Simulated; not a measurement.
# Ga2Na2As4K3, r2SCAN: a self-consistent calculation at fixed positions

Program: an electronic-structure code (development build), plane waves with its own PAW datasets. The cell is a crystal's, with a point defect. It was generated, and needn't be a real material.

## Input

Lengths are in Å, energies in eV and positions fractional. Keys for the starting density, mixing and convergence are left out.

```yaml
crystal:
  lattice:
    - [-0.009036, 0.012064, 6.371505]
    - [6.522756, 0.027167, -0.009255]
    - [3.295772, 7.105639, -3.176791]
  atoms:
    - { symbol: Ga, position: [0.742834, 0.492766, 0.006712] }
    - { symbol: Ga, position: [0.265128, 0.503138, 0.007234] }
    - { symbol: Na, position: [0.220185, 0.958062, 0.019422] }
    - { symbol: Na, position: [0.706206, 0.004908, 0.00139] }
    - { symbol: As, position: [0.585832, 0.579623, 0.192453] }
    - { symbol: As, position: [0.415868, 0.378913, 0.812106] }
    - { symbol: As, position: [0.920037, 0.7678, 0.802563] }
    - { symbol: As, position: [0.095083, 0.204704, 0.224206] }
    - { symbol: K, position: [0.802356, 0.426573, 0.637165] }
    - { symbol: K, position: [0.697056, 0.057824, 0.368503] }
    - { symbol: K, position: [0.309623, 0.934192, 0.639521] }
kpoints:
  mp_grid: { grid: [3, 3, 3], shift: [0.0, 0.5, 0.0] }
magnetization:
  spin_polarized: false
scf:
  occupations: { method: gaussian, width: 0.0644 }
  lower_state_search: "off"
hamiltonian:
  pseudopotentials: { kind: paw }
  xc: r2scan
basis:
  ecutwfc: 500
```

## Result

- Free energy: -34648.0754 eV per cell, -3149.8250 eV per atom (its zero depends on the PAW datasets)
- Energy extrapolated to zero smearing: -34648.0599 eV per cell
- Valence electrons: 131
- k-points at the start of the run: 14
- Spin: not polarised

Electrons near each atom are the smooth valence density's integral over a sphere (radii in Å: Ga 1.40, Na 1.40, As 1.40, K 1.40). The spheres may overlap, only waves up to 11 Å⁻¹ are summed, and the values aren't ionic charges.

| Atom | Electrons |
|---|---|
| Ga 1 | 12.22 |
| Ga 2 | 12.29 |
| Na 3 | 8.34 |
| Na 4 | 8.41 |
| As 5 | 14.30 |
| As 6 | 14.16 |
| As 7 | 14.23 |
| As 8 | 14.08 |
| K 9 | 7.87 |
| K 10 | 7.88 |
| K 11 | 7.87 |

Long-wave Fourier components of the smooth valence density, as its integral over the cell times exp(-iG·r), in electrons:

| h k l | d, Å | Re | Im |
|---|---|---|---|
| 0 0 1 | 7.098 | 42.1 | 3.33 |
| 0 1 1 | 5.946 | -31.2 | -0.64 |
| 0 1 0 | 5.908 | -16.6 | -3.76 |
| 1 0 0 | 5.821 | -5.24 | 5.93 |
| 1 0 -1 | 5.804 | -6.71 | -5.77 |
| 1 -1 -1 | 4.564 | -10.0 | 6.10 |
| 1 1 0 | 4.551 | 6.26 | -5.16 |
| 1 1 1 | 3.846 | -24.1 | 3.55 |
| 0 1 2 | 3.845 | 3.85 | 10.5 |
| 1 -1 -2 | 3.845 | -26.2 | -2.50 |
| 1 -1 0 | 3.834 | 24.4 | -9.56 |
| 1 1 -1 | 3.816 | 32.0 | 9.59 |
| 0 1 -1 | 3.815 | -5.01 | 8.16 |
| 1 0 1 | 3.806 | -0.58 | -1.99 |

This state isn't known to be the ground state.
